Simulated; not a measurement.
# Si4Er2Pd4, a composed functional: a self-consistent calculation at fixed positions

Program: an electronic-structure code (development build), plane waves with its own PAW datasets. The cell is strained, with displaced atoms. It was generated, and needn't be a real material.

## Input

Lengths are in Å, energies in eV and positions fractional. Keys for the starting density, mixing and convergence are left out.

```yaml
crystal:
  lattice:
    - [-1.994985, 6.204404, 4.832035]
    - [4.017358, 0.022543, -0.016628]
    - [2.040072, 2.067012, -4.812014]
  atoms:
    - { symbol: Si, position: [0.185775, 0.386139, 0.426307] }
    - { symbol: Si, position: [0.698387, 0.408075, 0.927648] }
    - { symbol: Si, position: [0.30367, 0.599992, 0.097385] }
    - { symbol: Si, position: [0.834588, 0.608102, 0.577598] }
    - { symbol: Er, position: [0.991166, 0.023219, 0.012023] }
    - { symbol: Er, position: [0.511494, 0.995925, 0.478404] }
    - { symbol: Pd, position: [0.360734, 0.259681, 0.871213] }
    - { symbol: Pd, position: [0.868503, 0.238387, 0.363274] }
    - { symbol: Pd, position: [0.143869, 0.785367, 0.630853] }
    - { symbol: Pd, position: [0.63514, 0.7679, 0.10462] }
kpoints:
  mp_grid: { grid: [3, 5, 4], shift: [0.0, 0.0, 0.0] }
magnetization:
  spin_polarized: false
scf:
  occupations: { method: fermi_dirac }
  lower_state_search: "off"
hamiltonian:
  pseudopotentials: { kind: paw }
  xc: { exchange: { rpbe: 0.19, rpw86: 0.81 }, correlation: lyp }
basis:
  ecutwfc: 420
```

## Result

- Free energy: -54889.0786 eV per cell, -5488.9079 eV per atom (its zero depends on the PAW datasets)
- Energy extrapolated to zero smearing: -54888.5064 eV per cell
- Valence electrons: 132
- k-points at the start of the run: 31
- Spin: not polarised

Electrons near each atom are the smooth valence density's integral over a sphere (radii in Å: Si 1.40, Er 1.40, Pd 1.40). The spheres may overlap, only waves up to 11 Å⁻¹ are summed, and the values aren't ionic charges.

| Atom | Electrons |
|---|---|
| Si 1 | 4.16 |
| Si 2 | 4.03 |
| Si 3 | 3.94 |
| Si 4 | 3.93 |
| Er 5 | 20.12 |
| Er 6 | 20.06 |
| Pd 7 | 17.65 |
| Pd 8 | 17.82 |
| Pd 9 | 17.78 |
| Pd 10 | 17.71 |

Long-wave Fourier components of the smooth valence density, as the integral over the cell of the density times exp(-iG·r), in electrons:

| h k l | d, Å | Re | Im |
|---|---|---|---|
| 1 0 0 | 7.612 | 0.76 | 1.28 |
| 0 0 1 | 5.055 | 2.26 | -2.86 |
| 1 0 -1 | 4.809 | -22.7 | 2.30 |
| 2 0 0 | 3.806 | 19.2 | 0.02 |
| 1 0 1 | 3.792 | 31.6 | 1.19 |
| 1 -1 -1 | 3.718 | 26.3 | 0.62 |
| 0 1 0 | 3.696 | 31.5 | -2.30 |
| 0 1 1 | 3.570 | -4.11 | -4.93 |
| 1 -1 0 | 3.530 | 1.76 | 6.06 |
| 2 0 -1 | 3.495 | -2.02 | 7.67 |
| 1 1 0 | 3.151 | 1.31 | -1.57 |
| 2 -1 -1 | 3.151 | -3.91 | 8.96 |
| 1 1 1 | 2.898 | -12.1 | 0.57 |
| 2 -1 0 | 2.866 | -13.3 | -1.53 |

This state isn't known to be the ground state. Spin polarisation was switched off, and a magnetic state may lie much lower.
